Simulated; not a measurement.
# Ge4Se8, r2SCAN: a self-consistent calculation at fixed positions

Program: an electronic-structure code (development build), plane waves with its own PAW datasets. The cell is a slab in vacuum. It was generated, and needn't be a real material.

## Input

Lengths are in Å, energies in eV and positions fractional. Keys for the starting density, mixing and convergence are left out.

```yaml
crystal:
  lattice:
    - [5.578365, 0.0, 0.0]
    - [-2.747508, -5.788764, 0.0]
    - [0.0, 0.0, 17.339406]
  atoms:
    - { symbol: Ge, position: [0.573214, 0.110552, 0.072865] }
    - { symbol: Ge, position: [0.754882, 0.588567, 0.363731] }
    - { symbol: Se, position: [0.314562, 0.045847, 0.192633] }
    - { symbol: Se, position: [0.527829, 0.508935, 0.464124] }
    - { symbol: Se, position: [0.571262, 0.670145, 0.255469] }
    - { symbol: Se, position: [0.814062, 0.121902, 0.527533] }
    - { symbol: Se, position: [0.650143, 0.765962, 0.03441] }
    - { symbol: Se, position: [0.888123, 0.242763, 0.313325] }
    - { symbol: Se, position: [0.963512, 0.435084, 0.093372] }
    - { symbol: Se, position: [0.189473, 0.890941, 0.403519] }
    - { symbol: Ge, position: [0.879713, 0.7649, 0.142241] }
    - { symbol: Ge, position: [0.070934, 0.183641, 0.42124] }
kpoints:
  mp_grid: { grid: [4, 3, 1], shift: [0.5, 0.0, 0.0] }
magnetization:
  spin_polarized: false
scf:
  occupations: { method: gaussian, width: 0.0125 }
  lower_state_search: "off"
hamiltonian:
  pseudopotentials: { kind: paw }
  xc: r2scan
basis:
  ecutwfc: 500
```

## Result

- Free energy: -61036.0064 eV per cell, -5086.3339 eV per atom (its zero depends on the PAW datasets)
- Energy extrapolated to zero smearing: -61036.0054 eV per cell
- Valence electrons: 184
- k-points at the start of the run: 6
- Spin: not polarised

Electrons near each atom are the smooth valence density's integral over a sphere (radii in Å: Ge 1.40, Se 1.40). The spheres may overlap, only waves up to 11 Å⁻¹ are summed, and the values aren't ionic charges.

| Atom | Electrons |
|---|---|
| Ge 1 | 12.87 |
| Ge 2 | 13.30 |
| Se 3 | 14.92 |
| Se 4 | 15.21 |
| Se 5 | 15.01 |
| Se 6 | 14.93 |
| Se 7 | 15.01 |
| Se 8 | 15.01 |
| Se 9 | 15.01 |
| Se 10 | 15.06 |
| Ge 11 | 12.98 |
| Ge 12 | 13.32 |

Long-wave Fourier components of the smooth valence density, as its integral over the cell times exp(-iG·r), in electrons:

| h k l | d, Å | Re | Im |
|---|---|---|---|
| 0 0 1 | 17.339 | -16.7 | -101 |
| 0 0 2 | 8.670 | 26.3 | -2.11 |
| 0 1 0 | 5.789 | 8.03 | 2.16 |
| 0 0 3 | 5.780 | -8.48 | -48.4 |
| 0 1 1 | 5.491 | 9.48 | 19.8 |
| 0 1 -1 | 5.491 | -6.41 | 20.7 |
| 1 0 0 | 5.040 | 4.16 | 38.8 |
| 1 -1 0 | 5.011 | 14.7 | 1.90 |
| 1 0 1 | 4.839 | 0.27 | 3.30 |
| 1 0 -1 | 4.839 | -24.7 | 11.5 |
| 0 1 2 | 4.814 | 6.47 | -19.3 |
| 0 1 -2 | 4.814 | -0.93 | 2.77 |
| 1 -1 1 | 4.814 | -32.8 | -14.7 |
| 1 -1 -1 | 4.814 | -7.63 | 2.54 |

This state isn't known to be the ground state.
